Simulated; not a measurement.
# F6CdSnN, PBE: a self-consistent calculation at fixed positions

Program: an electronic-structure code (development build), plane waves with its own PAW datasets. The cell is a crystal's, with a point defect. It was generated, and needn't be a real material.

## Input

Lengths are in Å, energies in eV and positions fractional. Keys for the starting density, mixing and convergence are left out.

```yaml
crystal:
  lattice:
    - [5.463429, 0.013086, -0.006394]
    - [-2.720382, 4.698204, 0.002389]
    - [-0.013298, -3.137333, 4.883914]
  atoms:
    - { symbol: F, position: [0.448849, 0.238099, 0.257967] }
    - { symbol: F, position: [0.04089, 0.467639, 0.282309] }
    - { symbol: F, position: [0.811802, 0.848727, 0.264752] }
    - { symbol: F, position: [0.554346, 0.723669, 0.726219] }
    - { symbol: F, position: [0.971941, 0.552417, 0.752707] }
    - { symbol: F, position: [0.223722, 0.173677, 0.764548] }
    - { symbol: Cd, position: [0.483605, 0.947145, 0.46509] }
    - { symbol: Sn, position: [0.977899, 0.995028, 0.992145] }
    - { symbol: "N", position: [0.662429, 0.380518, 0.979842] }
kpoints:
  mp_grid: { grid: [4, 5, 4], shift: [0.5, 0.0, 0.5] }
magnetization:
  spin_polarized: false
scf:
  occupations: { method: fermi_dirac }
  lower_state_search: "off"
hamiltonian:
  pseudopotentials: { kind: paw }
  xc: pbe
basis:
  ecutwfc: 420
```

## Result

- Free energy: -19505.2063 eV per cell, -2167.2451 eV per atom (its zero depends on the PAW datasets)
- Energy extrapolated to zero smearing: -19505.0637 eV per cell
- Valence electrons: 81
- k-points at the start of the run: 40
- Spin: not polarised

Electrons near each atom are the smooth valence density's integral over a sphere (radii in Å: F 0.96, Cd 1.40, Sn 1.40, N 1.02). The spheres may overlap, only waves up to 11 Å⁻¹ are summed, and the values aren't ionic charges.

| Atom | Electrons |
|---|---|
| F 1 | 6.59 |
| F 2 | 6.65 |
| F 3 | 6.65 |
| F 4 | 6.64 |
| F 5 | 6.62 |
| F 6 | 6.62 |
| Cd 7 | 18.42 |
| Sn 8 | 12.12 |
| N 9 | 4.14 |

Long-wave Fourier components of the smooth valence density, as its integral over the cell times exp(-iG·r), in electrons:

| h k l | d, Å | Re | Im |
|---|---|---|---|
| 0 0 1 | 4.883 | -3.99 | -2.36 |
| 1 0 0 | 4.502 | -4.34 | 2.45 |
| 1 -1 0 | 4.491 | -0.91 | -0.52 |
| 0 1 -1 | 4.480 | -2.79 | -3.50 |
| 1 0 -1 | 3.980 | 18.3 | 2.62 |
| 1 -1 1 | 3.961 | 22.8 | -2.51 |
| 0 1 0 | 3.958 | 15.4 | 2.92 |
| 1 -1 -1 | 2.895 | 21.0 | -10.5 |
| 1 0 1 | 2.894 | 22.5 | 6.24 |
| 0 1 -2 | 2.890 | 20.4 | -2.50 |
| 2 -1 0 | 2.732 | 7.96 | 2.27 |
| 1 1 -1 | 2.726 | 6.73 | 2.56 |
| 1 -2 1 | 2.715 | 9.80 | -1.43 |
| 1 0 -2 | 2.494 | -8.86 | 3.84 |

This state isn't known to be the ground state.
